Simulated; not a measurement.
# O6C3H3, PBE: a self-consistent calculation at fixed positions

Program: an electronic-structure code (development build), plane waves with its own PAW datasets. The cell is a crystal's, with a point defect. It was generated, and needn't be a real material.

## Input

Lengths are in Å, energies in eV and positions fractional. Keys for the starting density, mixing and convergence are left out.

```yaml
crystal:
  lattice:
    - [5.371078, 3.160124, 1.484585]
    - [-5.202607, 2.963707, 1.26801]
    - [0.082605, 0.050091, 4.015136]
  atoms:
    - { symbol: O, position: [0.999851, 0.602162, 0.965063] }
    - { symbol: O, position: [0.395888, 0.395889, 0.564844] }
    - { symbol: O, position: [0.604254, 0.00304, 0.963416] }
    - { symbol: O, position: [0.00228, 0.257094, 0.258874] }
    - { symbol: O, position: [0.744562, 0.743854, 0.518058] }
    - { symbol: O, position: [0.256204, 0.003101, 0.255447] }
    - { symbol: C, position: [0.995853, 0.460958, 0.231682] }
    - { symbol: C, position: [0.537811, 0.537929, 0.69464] }
    - { symbol: C, position: [0.467339, 0.00461, 0.224469] }
    - { symbol: H, position: [0.002574, 0.517353, 0.468139] }
    - { symbol: H, position: [0.485514, 0.484242, 0.981921] }
    - { symbol: H, position: [0.518061, 0.002757, 0.463647] }
kpoints:
  mp_grid: { grid: [4, 4, 5], shift: [0.5, 0.5, 0.0] }
magnetization:
  spin_polarized: false
scf:
  occupations: { method: fermi_dirac, width: 0.066 }
  lower_state_search: "off"
hamiltonian:
  pseudopotentials: { kind: paw }
  xc: pbe
total_charge: 1
basis:
  ecutwfc: 420
```

## Result

- Free energy: -4193.4214 eV per cell, -349.4518 eV per atom (its zero depends on the PAW datasets)
- Energy extrapolated to zero smearing: -4193.3427 eV per cell
- Valence electrons: 50
- k-points at the start of the run: 40
- Spin: not polarised

Electrons near each atom are the smooth valence density's integral over a sphere (radii in Å: O 0.95, C 1.06, H 0.66). The spheres may overlap, only waves up to 11 Å⁻¹ are summed, and the values aren't ionic charges.

| Atom | Electrons |
|---|---|
| O 1 | 5.79 |
| O 2 | 5.72 |
| O 3 | 5.87 |
| O 4 | 5.72 |
| O 5 | 5.69 |
| O 6 | 5.60 |
| C 7 | 5.70 |
| C 8 | 5.49 |
| C 9 | 5.58 |
| H 10 | 0.81 |
| H 11 | 0.85 |
| H 12 | 0.81 |

Long-wave Fourier components of the smooth valence density, as its integral over the cell times exp(-iG·r), in electrons:

| h k l | d, Å | Re | Im |
|---|---|---|---|
| 1 0 0 | 5.358 | -1.78 | 0.10 |
| 1 -1 0 | 5.281 | -1.72 | -0.11 |
| 0 1 0 | 5.192 | -1.81 | -0.37 |
| 1 0 1 | 3.748 | -1.48 | -7.86 |
| 0 0 1 | 3.641 | -1.05 | -7.72 |
| 0 1 1 | 3.634 | -1.37 | -7.69 |
| 2 -1 0 | 3.097 | -13.3 | 1.00 |
| 1 1 1 | 3.050 | -14.3 | 7.46 |
| 1 1 0 | 3.043 | -13.5 | -0.98 |
| 1 -1 1 | 3.029 | -14.6 | 7.24 |
| 1 -2 0 | 3.000 | -13.1 | -1.30 |
| 1 -1 -1 | 2.967 | -14.3 | -7.37 |
| 2 0 1 | 2.706 | 8.40 | -7.62 |
| 2 -1 1 | 2.689 | 8.03 | -7.33 |

This state isn't known to be the ground state.
